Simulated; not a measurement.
# Pb2Ti2O6, PBE +U: a self-consistent calculation at fixed positions

Program: an electronic-structure code (development build), plane waves with its own PAW datasets. The cell matches entry 2107532 of the Crystallography Open Database, at 1.036 times its volume per atom.

## Input

Lengths are in Å, energies in eV and positions fractional. Keys for the starting density, mixing and convergence are left out.

```yaml
crystal:
  lattice:
    - [4.01425716, 0.0, 4.01425716]
    - [0.0, 4.01425716, 0.0]
    - [4.01425716, 0.0, -4.01425716]
  atoms:
    - { symbol: Pb, position: [0.0, 0.0, 0.0] }
    - { symbol: Pb, position: [0.5, 0.0, 0.5] }
    - { symbol: Ti, position: [0.0, 0.5, 0.5] }
    - { symbol: Ti, position: [0.5, 0.5, 0.0] }
    - { symbol: O, position: [0.25, 0.5, 0.75] }
    - { symbol: O, position: [0.75, 0.5, 0.25] }
    - { symbol: O, position: [0.0, 0.0, 0.5] }
    - { symbol: O, position: [0.5, 0.0, 0.0] }
    - { symbol: O, position: [0.25, 0.5, 0.25] }
    - { symbol: O, position: [0.75, 0.5, 0.75] }
kpoints:
  mp_grid: { grid: [3, 5, 3], shift: [0.5, 0.0, 0.5] }
magnetization:
  spin_polarized: false
scf:
  occupations: { method: fermi_dirac }
hamiltonian:
  pseudopotentials: { kind: paw }
  xc: pbe
  hubbard:
    projectors: all-electron-ortho-atomic
    sites: [{ species: Ti, l: d, u_eff: 1.11 }]
basis:
  ecutwfc: 420
```

## Result

- Free energy: -32222.6739 eV per cell, -3222.2674 eV per atom (its zero depends on the PAW datasets)
- Energy extrapolated to zero smearing: -32222.6739 eV per cell
- Valence electrons: 88
- k-points at the start of the run: 9
- Spin: not polarised

Electrons near each atom are the smooth valence density's integral over a sphere (radii in Å: Pb 1.40, Ti 1.40, O 0.95). The spheres may overlap, only waves up to 11 Å⁻¹ are summed, and the values aren't ionic charges.

| Atom | Electrons |
|---|---|
| Pb 1 | 11.75 |
| Pb 2 | 11.75 |
| Ti 3 | 11.56 |
| Ti 4 | 11.56 |
| O 5 | 5.66 |
| O 6 | 5.66 |
| O 7 | 5.66 |
| O 8 | 5.66 |
| O 9 | 5.66 |
| O 10 | 5.66 |

Eigenvalues of the Hubbard occupation matrices (for one spin):

- Ti 3 3d: 0.18 0.18 0.18 0.29 0.29
- Ti 4 3d: 0.18 0.18 0.18 0.29 0.29

Long-wave Fourier components of the smooth valence density, as its integral over the cell times exp(-iG·r), in electrons:

| h k l | d, Å | Re | Im |
|---|---|---|---|
| 0 1 0 | 4.014 | -8.68 | 0.00 |
| 1 0 1 | 4.014 | -8.69 | 0.00 |
| 1 0 -1 | 4.014 | -8.69 | 0.00 |
| 0 0 2 | 2.838 | 19.0 | 0.00 |
| 1 1 1 | 2.838 | 19.0 | 0.00 |
| 1 1 -1 | 2.838 | 19.0 | 0.00 |
| 1 -1 1 | 2.838 | 19.0 | 0.00 |
| 1 -1 -1 | 2.838 | 19.0 | 0.00 |
| 2 0 0 | 2.838 | 19.0 | 0.00 |
| 0 1 2 | 2.318 | 21.4 | 0.00 |
| 0 1 -2 | 2.318 | 21.4 | 0.00 |
| 2 1 0 | 2.318 | 21.4 | 0.00 |
| 2 -1 0 | 2.318 | 21.4 | 0.00 |
| 0 2 0 | 2.007 | 36.4 | 0.00 |

This state isn't known to be the ground state.
